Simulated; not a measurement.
# Li4Fe4Se8, PBE: a self-consistent calculation at fixed positions

Program: an electronic-structure code (development build), plane waves with its own PAW datasets. The cell is a known structure type with other elements put in, at an estimated volume. It was generated, and needn't be a real material.

## Input

Lengths are in Å, energies in eV and positions fractional. Keys for the starting density, mixing and convergence are left out.

```yaml
crystal:
  lattice:
    - [5.430151, 0.0, 0.0]
    - [0.0, 5.430151, 0.0]
    - [0.0, 0.0, 10.849501]
  atoms:
    - { symbol: Li, position: [0.0, 0.0, 0.0] }
    - { symbol: Li, position: [0.0, 0.0, 0.5] }
    - { symbol: Li, position: [0.0, 0.0, 0.25] }
    - { symbol: Li, position: [0.0, 0.0, 0.75] }
    - { symbol: Fe, position: [0.0, 0.5, 0.0001] }
    - { symbol: Fe, position: [0.5, 0.0, 0.9999] }
    - { symbol: Fe, position: [0.0, 0.5, 0.4999] }
    - { symbol: Fe, position: [0.5, 0.0, 0.5001] }
    - { symbol: Se, position: [0.2487, 0.2597, 0.1254] }
    - { symbol: Se, position: [0.2597, 0.7513, 0.8746] }
    - { symbol: Se, position: [0.7513, 0.7403, 0.1254] }
    - { symbol: Se, position: [0.7403, 0.2487, 0.8746] }
    - { symbol: Se, position: [0.2487, 0.7403, 0.3746] }
    - { symbol: Se, position: [0.2597, 0.2487, 0.6254] }
    - { symbol: Se, position: [0.7513, 0.2597, 0.3746] }
    - { symbol: Se, position: [0.7403, 0.7513, 0.6254] }
kpoints:
  mp_grid: { grid: [4, 4, 2], shift: [0.5, 0.5, 0.0] }
magnetization:
  spin_polarized: false
scf:
  occupations: { method: fermi_dirac }
  lower_state_search: "off"
hamiltonian:
  pseudopotentials: { kind: paw }
  xc: pbe
basis:
  ecutwfc: 420
```

## Result

- Free energy: -62498.3036 eV per cell, -3906.1440 eV per atom (its zero depends on the PAW datasets)
- Energy extrapolated to zero smearing: -62498.0417 eV per cell
- Valence electrons: 204
- k-points at the start of the run: 6
- Spin: not polarised

Electrons near each atom are the smooth valence density's integral over a sphere (radii in Å: Li 1.40, Fe 1.40, Se 1.40). The spheres may overlap, only waves up to 11 Å⁻¹ are summed, and the values aren't ionic charges.

| Atom | Electrons |
|---|---|
| Li 1 | 3.47 |
| Li 2 | 3.47 |
| Li 3 | 3.22 |
| Li 4 | 3.22 |
| Fe 5 | 15.77 |
| Fe 6 | 15.77 |
| Fe 7 | 15.77 |
| Fe 8 | 15.77 |
| Se 9 | 15.09 |
| Se 10 | 15.09 |
| Se 11 | 15.09 |
| Se 12 | 15.09 |
| Se 13 | 15.09 |
| Se 14 | 15.09 |
| Se 15 | 15.09 |
| Se 16 | 15.09 |

Long-wave Fourier components of the smooth valence density, as its integral over the cell times exp(-iG·r), in electrons:

| h k l | d, Å | Re | Im |
|---|---|---|---|
| 0 1 0 | 5.430 | 6.87 | 0.00 |
| 1 0 0 | 5.430 | 6.87 | 0.00 |
| 0 0 2 | 5.425 | 56.4 | 0.00 |
| 0 1 1 | 4.856 | 0.00 | 2.70 |
| 0 1 -1 | 4.856 | 0.00 | -2.70 |
| 1 0 1 | 4.856 | 0.00 | -2.70 |
| 1 0 -1 | 4.856 | 0.00 | 2.70 |
| 1 1 0 | 3.840 | -42.6 | 0.00 |
| 1 -1 0 | 3.840 | -42.6 | 0.00 |
| 0 1 2 | 3.838 | 0.08 | 0.00 |
| 0 1 -2 | 3.838 | 0.08 | 0.00 |
| 1 0 2 | 3.838 | 0.08 | 0.00 |
| 1 0 -2 | 3.838 | 0.08 | 0.00 |
| 1 1 2 | 3.134 | -46.6 | 89.2 |

This state isn't known to be the ground state.
